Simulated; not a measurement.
# IAs4O6K, LDA: a self-consistent calculation at fixed positions

Program: an electronic-structure code (development build), plane waves with its own PAW datasets. The cell is a slab in vacuum. It was generated, and needn't be a real material.

## Input

Lengths are in Å, energies in eV and positions fractional. Keys for the starting density, mixing and convergence are left out.

```yaml
crystal:
  lattice:
    - [10.808994, 0.0, 0.0]
    - [1.36118, -5.234655, 0.0]
    - [0.0, 0.0, 20.69650666]
  atoms:
    - { symbol: I, position: [0.983467, 0.969536, 0.41069733] }
    - { symbol: As, position: [0.010064, 0.979133, 0.58930267] }
    - { symbol: As, position: [0.07958, 0.415268, 0.52322537] }
    - { symbol: As, position: [0.672403, 0.124699, 0.49918621] }
    - { symbol: As, position: [0.754479, 0.609019, 0.42894275] }
    - { symbol: O, position: [0.130746, 0.16235, 0.57814955] }
    - { symbol: O, position: [0.246109, 0.351862, 0.47218645] }
    - { symbol: O, position: [0.13227, 0.662026, 0.57685555] }
    - { symbol: O, position: [0.622208, 0.92564, 0.4494712] }
    - { symbol: O, position: [0.53364, 0.183318, 0.54505563] }
    - { symbol: O, position: [0.628079, 0.403024, 0.45017932] }
    - { symbol: K, position: [0.379095, 0.778804, 0.51234016] }
kpoints:
  mp_grid: { grid: [2, 4, 1], shift: [0.5, 0.0, 0.0] }
magnetization:
  spin_polarized: false
scf:
  occupations: { method: gaussian, width: 0.0173 }
  lower_state_search: "off"
hamiltonian:
  pseudopotentials: { kind: paw }
  xc: lda
efield:
  axis: 3
  dipole_correction: true
  amplitude: -0.101
basis:
  ecutwfc: 420
```

## Result

- Free energy: -31268.8060 eV per cell, -2605.7338 eV per atom (its zero depends on the PAW datasets)
- Energy extrapolated to zero smearing: -31268.8060 eV per cell
- Valence electrons: 122
- k-points at the start of the run: 4
- Spin: not polarised

Electrons near each atom are the smooth valence density's integral over a sphere (radii in Å: I 1.40, As 1.40, O 0.95, K 1.40). The spheres may overlap, only waves up to 11 Å⁻¹ are summed, and the values aren't ionic charges.

| Atom | Electrons |
|---|---|
| I 1 | 14.99 |
| As 2 | 14.17 |
| As 3 | 14.54 |
| As 4 | 15.74 |
| As 5 | 13.73 |
| O 6 | 5.72 |
| O 7 | 5.35 |
| O 8 | 5.57 |
| O 9 | 5.72 |
| O 10 | 5.57 |
| O 11 | 5.61 |
| K 12 | 7.76 |

Long-wave Fourier components of the smooth valence density, as the integral over the cell of the density times exp(-iG·r), in electrons:

| h k l | d, Å | Re | Im |
|---|---|---|---|
| 0 0 1 | 20.697 | -112 | -2.20 |
| 1 0 0 | 10.461 | 24.4 | 9.87 |
| 0 0 2 | 10.348 | 85.2 | 3.66 |
| 1 0 1 | 9.336 | -4.95 | -4.28 |
| 1 0 -1 | 9.336 | -33.2 | -13.8 |
| 1 0 2 | 7.357 | -19.4 | -2.04 |
| 1 0 -2 | 7.357 | 30.2 | 15.5 |
| 0 0 3 | 6.899 | -50.0 | -4.01 |
| 1 0 3 | 5.759 | 40.8 | 7.83 |
| 1 0 -3 | 5.759 | -18.6 | -15.0 |
| 1 1 0 | 5.239 | 7.16 | 10.7 |
| 0 1 0 | 5.235 | 15.3 | -6.59 |
| 2 0 0 | 5.231 | 12.4 | -36.4 |
| 0 0 4 | 5.174 | 16.5 | 3.39 |

This state isn't known to be the ground state.
